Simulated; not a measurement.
# Sc2NiO2, a composed functional: a self-consistent calculation at fixed positions

Program: an electronic-structure code (development build), plane waves with its own PAW datasets. The cell is a known structure type with other elements put in, at an estimated volume. It was generated, and needn't be a real material.

## Input

Lengths are in Å, energies in eV and positions fractional. Keys for the starting density, mixing and convergence are left out.

```yaml
crystal:
  lattice:
    - [0.0, 3.41330241, 0.0]
    - [3.41330241, 0.0, 0.0]
    - [1.7066517, 1.7066517, -5.54307612]
  atoms:
    - { symbol: Sc, position: [0.6574, 0.6574, 0.6852] }
    - { symbol: Sc, position: [0.3426, 0.3426, 0.3148] }
    - { symbol: Ni, position: [0.0, 0.0, 0.0], spin: 2.0 }
    - { symbol: O, position: [0.8686, 0.8686, 0.2628] }
    - { symbol: O, position: [0.1314, 0.1314, 0.7372] }
kpoints:
  mp_grid: { grid: [3, 3, 2], shift: [0, 0, 0] }
magnetization:
  spin_polarized: true
scf:
  occupations: { method: fermi_dirac }
hamiltonian:
  pseudopotentials: { kind: paw }
  xc: { preset: r2scan0, exx: 0.172 }
basis:
  ecutwfc: 500
```

## Result

The hybrid ran on the mesh above. Its free energy and density were then corrected to a 6×6×3 mesh, by adding the change that an r2SCAN run showed between the two meshes.

- Free energy: -11259.9919 eV per cell, -2251.9984 eV per atom (its zero depends on the PAW datasets)
- Valence electrons: 52
- k-points at the start of the run: 8
- Spin: collinear
- Total spin moment of the cell: about 0.0 μB

Electrons near each atom are the smooth valence density's integral over a sphere (radii in Å: Sc 1.40, Ni 1.38, O 0.95). The spheres may overlap, only waves up to 11 Å⁻¹ are summed, and the values aren't ionic charges. The spin moments are the program's own, from other spheres that don't overlap.

| Atom | Electrons | Spin moment, μB |
|---|---|---|
| Sc 1 | 9.46 | 0.03 |
| Sc 2 | 9.46 | 0.03 |
| Ni 3 | 21.25 | 0.02 |
| O 4 | 6.12 | 0.01 |
| O 5 | 6.12 | 0.01 |

Long-wave Fourier components of the smooth valence density, as its integral over the cell times exp(-iG·r), in electrons:

| h k l | d, Å | Re | Im |
|---|---|---|---|
| 0 0 1 | 5.543 | 8.50 | 0.00 |
| 0 1 0 | 3.262 | 13.1 | 0.00 |
| 0 1 1 | 3.262 | 13.1 | 0.00 |
| 1 0 0 | 3.262 | 13.1 | 0.00 |
| 1 0 1 | 3.262 | 13.1 | 0.00 |
| 0 0 2 | 2.772 | -2.96 | 0.00 |
| 0 1 2 | 2.507 | 16.6 | 0.00 |
| 0 1 -1 | 2.507 | 16.6 | 0.00 |
| 1 0 2 | 2.507 | 16.6 | 0.00 |
| 1 0 -1 | 2.507 | 16.6 | 0.00 |
| 1 1 1 | 2.414 | 29.8 | 0.00 |
| 1 -1 0 | 2.414 | 29.8 | 0.00 |
| 1 1 0 | 2.213 | 7.05 | 0.00 |
| 1 1 2 | 2.213 | 7.05 | 0.00 |

This state isn't known to be the ground state.
